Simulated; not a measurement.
# SbNaF6, HSE06: a self-consistent calculation at fixed positions

Program: an electronic-structure code (development build), plane waves with its own PAW datasets. The cell is strained, with displaced atoms. It was generated, and needn't be a real material.

## Input

Lengths are in Å, energies in eV and positions fractional. Keys for the starting density, mixing and convergence are left out.

```yaml
crystal:
  lattice:
    - [0.024206, 4.052291, 4.051055]
    - [4.037482, 0.018325, 4.056936]
    - [4.019197, 4.039887, 0.03661]
  atoms:
    - { symbol: Sb, position: [0.005885, 0.003674, 0.960127] }
    - { symbol: Na, position: [0.492859, 0.550685, 0.481139] }
    - { symbol: F, position: [0.742477, 0.219277, 0.221437] }
    - { symbol: F, position: [0.231243, 0.794334, 0.238196] }
    - { symbol: F, position: [0.276899, 0.74087, 0.775009] }
    - { symbol: F, position: [0.792711, 0.212746, 0.790396] }
    - { symbol: F, position: [0.196844, 0.205692, 0.802801] }
    - { symbol: F, position: [0.782114, 0.750015, 0.250972] }
kpoints:
  mp_grid: { grid: [3, 2, 3], shift: [0, 0, 0] }
magnetization:
  spin_polarized: false
scf:
  occupations: { method: fermi_dirac, width: 0.1443 }
hamiltonian:
  pseudopotentials: { kind: paw }
  xc: hse06
basis:
  ecutwfc: 420
```

## Result

The hybrid ran on the mesh above. Its free energy and density were then corrected to a 4×4×4 mesh, by adding the change that a PBE run showed between the two meshes.

- Free energy: -12822.5093 eV per cell, -1602.8137 eV per atom (its zero depends on the PAW datasets)
- Valence electrons: 66
- k-points at the start of the run: 10
- Spin: not polarised

Electrons near each atom are the smooth valence density's integral over a sphere (radii in Å: Sb 1.40, Na 1.40, F 0.96). The spheres may overlap, only waves up to 11 Å⁻¹ are summed, and the values aren't ionic charges.

| Atom | Electrons |
|---|---|
| Sb 1 | 16.49 |
| Na 2 | 8.77 |
| F 3 | 6.80 |
| F 4 | 6.76 |
| F 5 | 6.84 |
| F 6 | 7.11 |
| F 7 | 7.04 |
| F 8 | 6.79 |

Long-wave Fourier components of the smooth valence density, as its integral over the cell times exp(-iG·r), in electrons:

| h k l | d, Å | Re | Im |
|---|---|---|---|
| 1 1 1 | 4.683 | 12.2 | 3.30 |
| 0 1 0 | 4.655 | 9.77 | 2.53 |
| 1 0 0 | 4.646 | 7.94 | -0.62 |
| 0 0 1 | 4.627 | 9.49 | 1.02 |
| 1 0 1 | 4.037 | 30.1 | 3.42 |
| 1 1 0 | 4.035 | 30.8 | -5.35 |
| 0 1 1 | 4.016 | 29.9 | -2.57 |
| 2 1 1 | 2.865 | 5.18 | 2.43 |
| 1 2 1 | 2.862 | 5.00 | -7.56 |
| 1 1 2 | 2.849 | 5.39 | 3.98 |
| 1 -1 0 | 2.845 | 4.80 | 3.97 |
| 0 1 -1 | 2.843 | 5.00 | -7.63 |
| 1 0 -1 | 2.832 | 5.03 | -4.20 |
| 2 2 1 | 2.445 | 1.15 | 2.68 |

This state isn't known to be the ground state.
